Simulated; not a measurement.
# ThTi2O6, r2SCAN: a self-consistent calculation at fixed positions

Program: an electronic-structure code (development build), plane waves with its own PAW datasets. The cell matches entry 9006639 of the Crystallography Open Database, at 1.045 times its volume per atom.

## Input

Lengths are in Å, energies in eV and positions fractional. Keys for the starting density, mixing and convergence are left out.

```yaml
crystal:
  lattice:
    - [4.98016097, 1.93989804, 0.0]
    - [4.98016097, -1.93989804, 0.0]
    - [3.44004593, 0.0, -6.2522384]
  atoms:
    - { symbol: Th, position: [0.0, 0.0, 0.0] }
    - { symbol: Ti, position: [0.8236, 0.8236, 0.6052] }
    - { symbol: Ti, position: [0.1764, 0.1764, 0.3948] }
    - { symbol: O, position: [0.98, 0.98, 0.685] }
    - { symbol: O, position: [0.02, 0.02, 0.315] }
    - { symbol: O, position: [0.66, 0.66, 0.885] }
    - { symbol: O, position: [0.34, 0.34, 0.115] }
    - { symbol: O, position: [0.283, 0.283, 0.59] }
    - { symbol: O, position: [0.717, 0.717, 0.41] }
kpoints:
  mp_grid: { grid: [5, 5, 3], shift: [0.0, 0.0, 0.5] }
magnetization:
  spin_polarized: false
scf:
  occupations: { method: fermi_dirac }
  lower_state_search: "off"
hamiltonian:
  pseudopotentials: { kind: paw }
  xc: r2scan
basis:
  ecutwfc: 500
```

## Result

- Free energy: -21681.6133 eV per cell, -2409.0681 eV per atom (its zero depends on the PAW datasets)
- Energy extrapolated to zero smearing: -21681.6133 eV per cell
- Valence electrons: 72
- k-points at the start of the run: 24
- Spin: not polarised

Electrons near each atom are the smooth valence density's integral over a sphere (radii in Å: Th 1.40, Ti 1.40, O 0.95). The spheres may overlap, only waves up to 11 Å⁻¹ are summed, and the values aren't ionic charges.

| Atom | Electrons |
|---|---|
| Th 1 | 8.49 |
| Ti 2 | 11.77 |
| Ti 3 | 11.77 |
| O 4 | 5.77 |
| O 5 | 5.77 |
| O 6 | 5.77 |
| O 7 | 5.77 |
| O 8 | 5.75 |
| O 9 | 5.75 |

Long-wave Fourier components of the smooth valence density, as its integral over the cell times exp(-iG·r), in electrons:

| h k l | d, Å | Re | Im |
|---|---|---|---|
| 0 0 1 | 6.252 | -13.0 | 0.00 |
| 1 1 1 | 4.836 | 9.40 | 0.00 |
| 1 1 0 | 4.363 | -8.08 | 0.00 |
| 0 1 0 | 3.545 | 14.6 | 0.00 |
| 1 0 0 | 3.545 | 14.6 | 0.00 |
| 1 1 2 | 3.447 | 18.0 | 0.00 |
| 0 1 1 | 3.381 | -16.7 | 0.00 |
| 1 0 1 | 3.381 | -16.7 | 0.00 |
| 0 0 2 | 3.126 | 6.45 | 0.00 |
| 1 1 -1 | 2.969 | 16.6 | 0.00 |
| 0 1 -1 | 2.853 | 2.04 | 0.00 |
| 1 0 -1 | 2.853 | 2.04 | 0.00 |
| 0 1 2 | 2.612 | -5.05 | 0.00 |
| 1 0 2 | 2.612 | -5.05 | 0.00 |

This state isn't known to be the ground state.
